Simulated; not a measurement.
# P2Cu2Th, PBE: a self-consistent calculation at fixed positions

Program: an electronic-structure code (development build), plane waves with its own PAW datasets. The cell is strained, with displaced atoms. It was generated, and needn't be a real material.

## Input

Lengths are in Å, energies in eV and positions fractional. Keys for the starting density, mixing and convergence are left out.

```yaml
crystal:
  lattice:
    - [2.098027, 3.511391, -0.043392]
    - [-2.057391, 3.48793, 0.045749]
    - [-0.143161, 0.002186, 6.690939]
  atoms:
    - { symbol: P, position: [0.356844, 0.34665, 0.267231] }
    - { symbol: P, position: [0.716468, 0.619002, 0.752169] }
    - { symbol: Cu, position: [0.325638, 0.336863, 0.639022] }
    - { symbol: Cu, position: [0.672917, 0.651762, 0.367062] }
    - { symbol: Th, position: [0.96656, 0.019602, 0.992194] }
kpoints:
  mp_grid: { grid: [5, 5, 3], shift: [0.5, 0.5, 0.0] }
magnetization:
  spin_polarized: false
scf:
  occupations: { method: fermi_dirac }
  lower_state_search: "off"
hamiltonian:
  pseudopotentials: { kind: paw }
  xc: pbe
basis:
  ecutwfc: 420
```

## Result

- Free energy: -27998.6775 eV per cell, -5599.7355 eV per atom (its zero depends on the PAW datasets)
- Energy extrapolated to zero smearing: -27998.6748 eV per cell
- Valence electrons: 60
- k-points at the start of the run: 38
- Spin: not polarised

Electrons near each atom are the smooth valence density's integral over a sphere (radii in Å: P 1.39, Cu 1.40, Th 1.40). The spheres may overlap, only waves up to 11 Å⁻¹ are summed, and the values aren't ionic charges.

| Atom | Electrons |
|---|---|
| P 1 | 4.70 |
| P 2 | 4.81 |
| Cu 3 | 18.51 |
| Cu 4 | 18.51 |
| Th 5 | 8.58 |

Long-wave Fourier components of the smooth valence density, as its integral over the cell times exp(-iG·r), in electrons:

| h k l | d, Å | Re | Im |
|---|---|---|---|
| 0 0 1 | 6.686 | -14.6 | 0.91 |
| 1 0 0 | 3.589 | -11.4 | 1.58 |
| 0 1 0 | 3.553 | -15.2 | -1.63 |
| 1 1 0 | 3.499 | -12.0 | 0.07 |
| 0 0 2 | 3.343 | -3.99 | 1.20 |
| 1 0 -1 | 3.212 | -2.91 | -0.20 |
| 0 1 1 | 3.187 | 30.8 | 0.01 |
| 1 0 1 | 3.115 | 29.3 | 1.72 |
| 1 1 1 | 3.102 | -2.49 | -0.33 |
| 1 1 -1 | 3.099 | 29.4 | 2.11 |
| 0 1 -1 | 3.091 | -1.16 | -0.62 |
| 1 0 -2 | 2.492 | 28.2 | 1.17 |
| 0 1 2 | 2.481 | -15.9 | -0.04 |
| 1 1 2 | 2.419 | 27.2 | 0.32 |

This state isn't known to be the ground state.
